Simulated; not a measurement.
# Sr2Cu6P5, LDA: a self-consistent calculation at fixed positions

Program: an electronic-structure code (development build), plane waves with its own PAW datasets. The cell is strained, with displaced atoms. It was generated, and needn't be a real material.

## Input

Lengths are in Å, energies in eV and positions fractional. Keys for the starting density, mixing and convergence are left out.

```yaml
crystal:
  lattice:
    - [-0.05209, 4.22447, -0.008089]
    - [4.19865, -0.05209, 0.053354]
    - [1.913526, 2.110412, -12.460265]
  atoms:
    - { symbol: Sr, position: [0.400575, 0.344089, 0.284201] }
    - { symbol: Sr, position: [0.646073, 0.64365, 0.708242] }
    - { symbol: Cu, position: [0.051316, 0.538248, 0.904016] }
    - { symbol: Cu, position: [0.549854, 0.04094, 0.911524] }
    - { symbol: Cu, position: [0.942503, 0.4428, 0.104637] }
    - { symbol: Cu, position: [0.447749, 0.942868, 0.104527] }
    - { symbol: Cu, position: [0.785668, 0.249466, 0.48568] }
    - { symbol: Cu, position: [0.243256, 0.749969, 0.500244] }
    - { symbol: P, position: [0.501897, 0.47561, 0.99892] }
    - { symbol: P, position: [0.108369, 0.1189, 0.777826] }
    - { symbol: P, position: [0.926824, 0.882389, 0.214311] }
    - { symbol: P, position: [0.207262, 0.208815, 0.609555] }
    - { symbol: P, position: [0.79609, 0.816493, 0.400671] }
kpoints:
  mp_grid: { grid: [4, 4, 2], shift: [0.0, 0.0, 0.5] }
magnetization:
  spin_polarized: false
scf:
  occupations: { method: fermi_dirac }
  lower_state_search: "off"
hamiltonian:
  pseudopotentials: { kind: paw }
  xc: lda
basis:
  ecutwfc: 420
```

## Result

- Free energy: -49857.8663 eV per cell, -3835.2205 eV per atom (its zero depends on the PAW datasets)
- Energy extrapolated to zero smearing: -49857.8276 eV per cell
- Valence electrons: 159
- k-points at the start of the run: 16
- Spin: not polarised

Electrons near each atom are the smooth valence density's integral over a sphere (radii in Å: Sr 1.40, Cu 1.40, P 1.39). The spheres may overlap, only waves up to 11 Å⁻¹ are summed, and the values aren't ionic charges.

| Atom | Electrons |
|---|---|
| Sr 1 | 8.12 |
| Sr 2 | 8.11 |
| Cu 3 | 18.60 |
| Cu 4 | 18.65 |
| Cu 5 | 18.64 |
| Cu 6 | 18.68 |
| Cu 7 | 18.65 |
| Cu 8 | 18.59 |
| P 9 | 4.81 |
| P 10 | 4.71 |
| P 11 | 4.65 |
| P 12 | 4.77 |
| P 13 | 4.74 |

Long-wave Fourier components of the smooth valence density, as its integral over the cell times exp(-iG·r), in electrons:

| h k l | d, Å | Re | Im |
|---|---|---|---|
| 0 0 1 | 12.480 | 18.2 | -3.81 |
| 0 0 2 | 6.240 | 42.7 | 0.16 |
| 1 0 1 | 4.167 | -5.95 | 1.62 |
| 1 0 0 | 4.162 | -1.33 | 0.77 |
| 0 0 3 | 4.160 | -40.2 | -2.05 |
| 0 1 0 | 4.156 | -4.13 | -1.21 |
| 0 1 1 | 4.122 | -5.71 | -2.15 |
| 0 1 -1 | 3.786 | 2.89 | 0.32 |
| 1 0 2 | 3.771 | 1.80 | 0.58 |
| 1 0 -1 | 3.761 | -5.72 | -0.98 |
| 0 1 2 | 3.709 | 5.78 | 0.17 |
| 0 1 -2 | 3.253 | -1.78 | 0.30 |
| 1 0 3 | 3.230 | -2.59 | -0.11 |
| 1 0 -2 | 3.219 | 5.75 | -1.06 |

This state isn't known to be the ground state.
